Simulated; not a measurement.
# In4Au2Eu2, a composed functional: a self-consistent calculation at fixed positions

Program: an electronic-structure code (development build), plane waves with its own PAW datasets. The cell is strained, with displaced atoms. It was generated, and needn't be a real material.

## Input

Lengths are in Å, energies in eV and positions fractional. Keys for the starting density, mixing and convergence are left out.

```yaml
crystal:
  lattice:
    - [4.681376, -0.003366, -7.3e-05]
    - [2.344662, -5.533363, 0.000561]
    - [0.000117, 0.000814, -7.55061]
  atoms:
    - { symbol: In, position: [0.371924, 0.268996, 0.887717] }
    - { symbol: In, position: [0.642926, 0.672221, 0.473142] }
    - { symbol: In, position: [0.659615, 0.754973, 0.079856] }
    - { symbol: In, position: [0.392118, 0.262219, 0.508969] }
    - { symbol: Au, position: [0.772039, 0.463558, 0.777108] }
    - { symbol: Au, position: [0.157418, 0.631938, 0.255393] }
    - { symbol: Eu, position: [0.118635, 0.842967, 0.817594] }
    - { symbol: Eu, position: [0.964548, 0.146635, 0.169924] }
kpoints:
  mp_grid: { grid: [4, 3, 3], shift: [0.5, 0.0, 0.0] }
magnetization:
  spin_polarized: false
scf:
  occupations: { method: gaussian, width: 0.2585 }
hamiltonian:
  pseudopotentials: { kind: paw }
  xc: { exchange: r2scan, correlation: pbe }
basis:
  ecutwfc: 500
```

## Result

- Free energy: -66316.1012 eV per cell, -8289.5126 eV per atom (its zero depends on the PAW datasets)
- Energy extrapolated to zero smearing: -66315.9450 eV per cell
- Valence electrons: 124
- k-points at the start of the run: 18
- Spin: not polarised

Electrons near each atom are the smooth valence density's integral over a sphere (radii in Å: In 1.40, Au 1.40, Eu 1.40). The spheres may overlap, only waves up to 11 Å⁻¹ are summed, and the values aren't ionic charges.

| Atom | Electrons |
|---|---|
| In 1 | 11.63 |
| In 2 | 11.50 |
| In 3 | 11.68 |
| In 4 | 11.42 |
| Au 5 | 18.04 |
| Au 6 | 17.99 |
| Eu 7 | 14.76 |
| Eu 8 | 14.75 |

Long-wave Fourier components of the smooth valence density, as its integral over the cell times exp(-iG·r), in electrons:

| h k l | d, Å | Re | Im |
|---|---|---|---|
| 0 0 1 | 7.551 | 11.9 | 0.96 |
| 0 1 0 | 5.532 | -17.8 | 7.74 |
| 0 1 -1 | 4.463 | -0.22 | 5.84 |
| 0 1 1 | 4.462 | 18.5 | -3.91 |
| 1 1 0 | 4.314 | 2.59 | -3.76 |
| 1 0 0 | 4.309 | 5.79 | -0.73 |
| 0 0 2 | 3.775 | -16.8 | 7.81 |
| 1 1 -1 | 3.745 | -3.32 | -3.83 |
| 1 1 1 | 3.745 | 16.1 | -2.62 |
| 1 0 1 | 3.743 | 5.80 | -7.92 |
| 1 0 -1 | 3.742 | 19.0 | 10.2 |
| 0 1 -2 | 3.119 | 10.0 | 1.85 |
| 0 1 2 | 3.118 | 7.07 | -13.6 |
| 1 2 0 | 2.899 | 12.5 | 6.65 |

This state isn't known to be the ground state.
